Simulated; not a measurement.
# Ag4Hg2Ir4, r2SCAN with spin-orbit coupling: a self-consistent calculation at fixed positions

Program: an electronic-structure code (development build), plane waves with its own PAW datasets. The cell is a known structure type with other elements put in, at an estimated volume. It was generated, and needn't be a real material.

## Input

Lengths are in Å, energies in eV and positions fractional. Keys for the starting density, mixing and convergence are left out.

```yaml
crystal:
  lattice:
    - [3.907831, 0.0, 0.0]
    - [0.0, 7.744267, 0.0]
    - [-1.874229, 0.0, 6.08473]
  atoms:
    - { symbol: Ag, position: [0.6297, 0.1511, 0.4081] }
    - { symbol: Ag, position: [0.3703, 0.6511, 0.0919] }
    - { symbol: Ag, position: [0.3703, 0.8489, 0.5919] }
    - { symbol: Ag, position: [0.6297, 0.3489, 0.9081] }
    - { symbol: Hg, position: [0.0, 0.0, 0.0] }
    - { symbol: Hg, position: [0.0, 0.5, 0.5] }
    - { symbol: Ir, position: [0.2014, 0.3705, 0.2338] }
    - { symbol: Ir, position: [0.7986, 0.8705, 0.2662] }
    - { symbol: Ir, position: [0.7986, 0.6295, 0.7662] }
    - { symbol: Ir, position: [0.2014, 0.1295, 0.7338] }
kpoints:
  mp_grid: { grid: [5, 3, 3], shift: [0.5, 0.5, 0.0] }
magnetization:
  noncollinear: true
  spin_orbit: true
scf:
  occupations: { method: fermi_dirac }
hamiltonian:
  pseudopotentials: { kind: paw_fr }
  xc: r2scan
basis:
  ecutwfc: 500
```

## Result

- Free energy: -105671.6071 eV per cell, -10567.1607 eV per atom (its zero depends on the PAW datasets)
- Energy extrapolated to zero smearing: -105671.4285 eV per cell
- Valence electrons: 184
- k-points at the start of the run: 16
- Spin: spinor wavefunctions, with every site's spin moment under 0.01 μB

Electrons near each atom are the smooth valence density's integral over a sphere (radii in Å: Ag 1.40, Hg 1.40, Ir 1.40). The spheres may overlap, only waves up to 11 Å⁻¹ are summed, and the values aren't ionic charges.

| Atom | Electrons |
|---|---|
| Ag 1 | 18.35 |
| Ag 2 | 18.35 |
| Ag 3 | 18.35 |
| Ag 4 | 18.35 |
| Hg 5 | 19.15 |
| Hg 6 | 19.15 |
| Ir 7 | 16.16 |
| Ir 8 | 16.16 |
| Ir 9 | 16.16 |
| Ir 10 | 16.16 |

Long-wave Fourier components of the smooth valence density, as its integral over the cell times exp(-iG·r), in electrons:

| h k l | d, Å | Re | Im |
|---|---|---|---|
| 0 1 1 | 4.785 | -2.21 | 0.00 |
| 0 1 -1 | 4.785 | -2.21 | 0.00 |
| 0 2 0 | 3.872 | 8.18 | 0.00 |
| 1 0 0 | 3.735 | 4.00 | 0.00 |
| 1 1 0 | 3.364 | 1.64 | 0.00 |
| 1 -1 0 | 3.364 | -1.64 | 0.00 |
| 1 1 -1 | 3.343 | 3.15 | 0.00 |
| 1 -1 -1 | 3.343 | 3.15 | 0.00 |
| 0 2 1 | 3.267 | 15.2 | 0.00 |
| 0 2 -1 | 3.267 | -15.2 | 0.00 |
| 0 0 2 | 3.042 | 6.16 | 0.00 |
| 0 1 2 | 2.832 | 30.4 | 0.00 |
| 0 1 -2 | 2.832 | -30.4 | 0.00 |
| 1 0 -2 | 2.796 | 38.1 | 0.00 |

This state isn't known to be the ground state.
